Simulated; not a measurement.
# ReS2Li, B3LYP: a self-consistent calculation at fixed positions

Program: an electronic-structure code (development build), plane waves with its own PAW datasets. The cell is a known structure type with other elements put in, at an estimated volume. It was generated, and needn't be a real material.

## Input

Lengths are in Å, energies in eV and positions fractional. Keys for the starting density, mixing and convergence are left out.

```yaml
crystal:
  lattice:
    - [1.76659, 3.05982, 0.0]
    - [-1.76659, 3.05982, 0.0]
    - [0.0, 0.0, 6.154439]
  atoms:
    - { symbol: Re, position: [0.0, 0.0, 0.0] }
    - { symbol: S, position: [0.3333, 0.3334, 0.2247] }
    - { symbol: S, position: [0.6667, 0.6666, 0.7753] }
    - { symbol: Li, position: [0.0, 0.0, 0.5] }
kpoints:
  mp_grid: { grid: [4, 4, 2], shift: [0, 0, 0] }
magnetization:
  spin_polarized: false
scf:
  occupations: { method: fermi_dirac }
hamiltonian:
  pseudopotentials: { kind: paw }
  xc: b3lyp
basis:
  ecutwfc: 420
```

## Result

The hybrid ran on the mesh above. Its free energy and density were then corrected to a 6×6×3 mesh, by adding the change that a BLYP run showed between the two meshes.

- Free energy: -12901.6025 eV per cell, -3225.4006 eV per atom (its zero depends on the PAW datasets)
- Valence electrons: 30
- k-points at the start of the run: 14
- Spin: not polarised

Electrons near each atom are the smooth valence density's integral over a sphere (radii in Å: Re 1.40, S 1.32, Li 1.40). The spheres may overlap, only waves up to 11 Å⁻¹ are summed, and the values aren't ionic charges.

| Atom | Electrons |
|---|---|
| Re 1 | 13.62 |
| S 2 | 5.57 |
| S 3 | 5.57 |
| Li 4 | 2.66 |

Long-wave Fourier components of the smooth valence density, as its integral over the cell times exp(-iG·r), in electrons:

| h k l | d, Å | Re | Im |
|---|---|---|---|
| 0 0 1 | 6.154 | 11.8 | 0.00 |
| 0 0 2 | 3.077 | 4.96 | 0.00 |
| 0 1 0 | 3.060 | 7.48 | 0.00 |
| 1 0 0 | 3.060 | 7.49 | 0.00 |
| 1 1 0 | 3.060 | 7.49 | 0.00 |
| 0 1 1 | 2.740 | 1.46 | 0.00 |
| 0 1 -1 | 2.740 | 9.14 | 0.00 |
| 1 0 1 | 2.740 | 1.48 | 0.00 |
| 1 0 -1 | 2.740 | 9.12 | 0.00 |
| 1 1 1 | 2.740 | 9.12 | 0.00 |
| 1 1 -1 | 2.740 | 1.48 | 0.00 |
| 0 1 2 | 2.170 | 7.30 | 0.00 |
| 0 1 -2 | 2.170 | 8.45 | 0.00 |
| 1 0 2 | 2.170 | 7.35 | 0.00 |

This state isn't known to be the ground state.
